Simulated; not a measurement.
# PbF2, r2SCANh: a self-consistent calculation at fixed positions

Program: an electronic-structure code (development build), plane waves with its own PAW datasets. The cell matches entry 9009027 of the Crystallography Open Database, at 1.016 times its volume per atom.

## Input

Lengths are in Å, energies in eV and positions fractional. Keys for the starting density, mixing and convergence are left out.

```yaml
crystal:
  lattice:
    - [0.0, 2.979206, 2.979206]
    - [2.979206, 0.0, 2.979206]
    - [2.979206, 2.979206, 0.0]
  atoms:
    - { symbol: Pb, position: [0.0, 0.0, 0.0] }
    - { symbol: F, position: [0.25, 0.25, 0.25] }
    - { symbol: F, position: [0.75, 0.75, 0.75] }
kpoints:
  mp_grid: { grid: [3, 3, 3], shift: [0, 0, 0] }
magnetization:
  spin_polarized: false
scf:
  occupations: { method: fermi_dirac }
hamiltonian:
  pseudopotentials: { kind: paw }
  xc: r2scanh
basis:
  ecutwfc: 500
```

## Result

The hybrid ran on the mesh above. Its free energy and density were then corrected to a 5×5×5 mesh, by adding the change that an r2SCAN run showed between the two meshes.

- Free energy: -13540.7673 eV per cell, -4513.5891 eV per atom (its zero depends on the PAW datasets)
- Valence electrons: 28
- k-points at the start of the run: 4
- Spin: not polarised

Electrons near each atom are the smooth valence density's integral over a sphere (radii in Å: Pb 1.40, F 0.96). The spheres may overlap, only waves up to 11 Å⁻¹ are summed, and the values aren't ionic charges.

| Atom | Electrons |
|---|---|
| Pb 1 | 11.70 |
| F 2 | 6.72 |
| F 3 | 6.72 |

Long-wave Fourier components of the smooth valence density, as its integral over the cell times exp(-iG·r), in electrons:

| h k l | d, Å | Re | Im |
|---|---|---|---|
| 1 1 1 | 3.440 | 8.44 | 0.00 |
| 0 0 1 | 3.440 | 8.44 | 0.00 |
| 0 1 0 | 3.440 | 8.44 | 0.00 |
| 1 0 0 | 3.440 | 8.44 | 0.00 |
| 0 1 1 | 2.979 | -3.67 | 0.00 |
| 1 0 1 | 2.979 | -3.67 | 0.00 |
| 1 1 0 | 2.979 | -3.67 | 0.00 |
| 0 1 -1 | 2.107 | 13.2 | 0.00 |
| 1 0 -1 | 2.107 | 13.2 | 0.00 |
| 1 1 2 | 2.107 | 13.2 | 0.00 |
| 1 2 1 | 2.107 | 13.2 | 0.00 |
| 1 -1 0 | 2.107 | 13.2 | 0.00 |
| 2 1 1 | 2.107 | 13.2 | 0.00 |
| 0 2 1 | 1.796 | 3.54 | 0.00 |

This state isn't known to be the ground state.
